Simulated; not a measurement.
# Ba2O6NaOsTl4Fe2, PBE +U: a self-consistent calculation at fixed positions

Program: an electronic-structure code (development build), plane waves with its own PAW datasets. The cell is a stack of two films. It was generated, and needn't be a real material.

## Input

Lengths are in Å, energies in eV and positions fractional. Keys for the starting density, mixing and convergence are left out.

```yaml
crystal:
  lattice:
    - [5.988714, -0.043833, -0.00904]
    - [-0.043833, 5.979038, -0.029831]
    - [-0.014481, -0.047787, 9.588017]
  atoms:
    - { symbol: Ba, position: [0.103817, 0.59487, 0.310444] }
    - { symbol: Ba, position: [0.602501, 0.089596, 0.317693] }
    - { symbol: O, position: [0.89162, 0.314151, 0.103354] }
    - { symbol: O, position: [0.116228, 0.100138, 0.297949] }
    - { symbol: O, position: [0.336779, 0.864038, 0.099598] }
    - { symbol: O, position: [0.598666, 0.584085, 0.335885] }
    - { symbol: O, position: [0.335071, 0.314103, 0.096895] }
    - { symbol: O, position: [0.878757, 0.86828, 0.093966] }
    - { symbol: Na, position: [0.61409, 0.588741, 0.100239] }
    - { symbol: Os, position: [0.098589, 0.102537, 0.08859], spin: 2.0 }
    - { symbol: Tl, position: [0.060883, 0.150028, 0.767954] }
    - { symbol: Tl, position: [0.797046, 0.902253, 0.544576] }
    - { symbol: Tl, position: [0.544867, 0.162975, 0.769512] }
    - { symbol: Tl, position: [0.808141, 0.424522, 0.546016] }
    - { symbol: Fe, position: [0.306228, 0.653239, 0.653825], spin: -4.0 }
    - { symbol: Fe, position: [0.806415, 0.65899, 0.878206], spin: 4.0 }
kpoints:
  mp_grid: { grid: [3, 3, 2], shift: [0.0, 0.0, 0.5] }
magnetization:
  spin_polarized: true
scf:
  occupations: { method: fermi_dirac, width: 0.0225 }
hamiltonian:
  pseudopotentials: { kind: paw }
  xc: pbe
  hubbard:
    projectors: atomic
    sites:
      - { species: Fe, l: d, u: 5.05, j: 0.65 }
      - { species: Os, l: d, u: 3.57, j: 0.75 }
basis:
  ecutwfc: 420
```

## Result

- Free energy: -82899.8334 eV per cell, -5181.2396 eV per atom (its zero depends on the PAW datasets)
- Energy extrapolated to zero smearing: -82899.8246 eV per cell
- Valence electrons: 165
- k-points at the start of the run: 9
- Spin: collinear
- Total spin moment of the cell: about 1.8 μB

Electrons near each atom are the smooth valence density's integral over a sphere (radii in Å: Ba 1.40, O 0.95, Na 1.40, Os 1.40, Tl 1.40, Fe 1.40). The spheres may overlap, only waves up to 11 Å⁻¹ are summed, and the values aren't ionic charges. The spin moments are the program's own, from other spheres that don't overlap.

| Atom | Electrons | Spin moment, μB |
|---|---|---|
| Ba 1 | 7.36 | 0.01 |
| Ba 2 | 7.42 | 0.00 |
| O 3 | 5.71 | 0.10 |
| O 4 | 5.55 | 0.04 |
| O 5 | 5.54 | 0.12 |
| O 6 | 5.47 | 0.00 |
| O 7 | 5.61 | 0.15 |
| O 8 | 5.63 | 0.07 |
| Na 9 | 8.55 | 0.01 |
| Os 10 | 15.63 | 0.59 |
| Tl 11 | 11.28 | 0.01 |
| Tl 12 | 11.43 | -0.01 |
| Tl 13 | 11.26 | 0.00 |
| Tl 14 | 11.36 | 0.00 |
| Fe 15 | 14.89 | -3.06 |
| Fe 16 | 14.89 | 2.80 |

Long-wave Fourier components of the smooth valence density, as its integral over the cell times exp(-iG·r), in electrons:

| h k l | d, Å | Re | Im |
|---|---|---|---|
| 0 0 1 | 9.588 | 9.25 | 0.47 |
| 1 0 0 | 5.988 | 13.6 | 14.1 |
| 0 1 0 | 5.978 | 1.85 | 1.45 |
| 0 1 -1 | 5.096 | 12.1 | -1.96 |
| 1 0 -1 | 5.086 | 12.7 | -3.69 |
| 1 0 1 | 5.072 | 1.42 | -8.83 |
| 0 1 1 | 5.050 | 3.29 | -10.2 |
| 0 0 2 | 4.794 | -7.65 | -27.3 |
| 1 -1 0 | 4.262 | 20.8 | -2.14 |
| 1 1 0 | 4.200 | 2.96 | -18.3 |
| 1 -1 1 | 3.902 | 24.4 | -23.3 |
| 1 -1 -1 | 3.888 | 25.5 | -3.54 |
| 1 1 -1 | 3.860 | 0.70 | -16.0 |
| 1 1 1 | 3.834 | -21.1 | -19.6 |

This state isn't known to be the ground state.
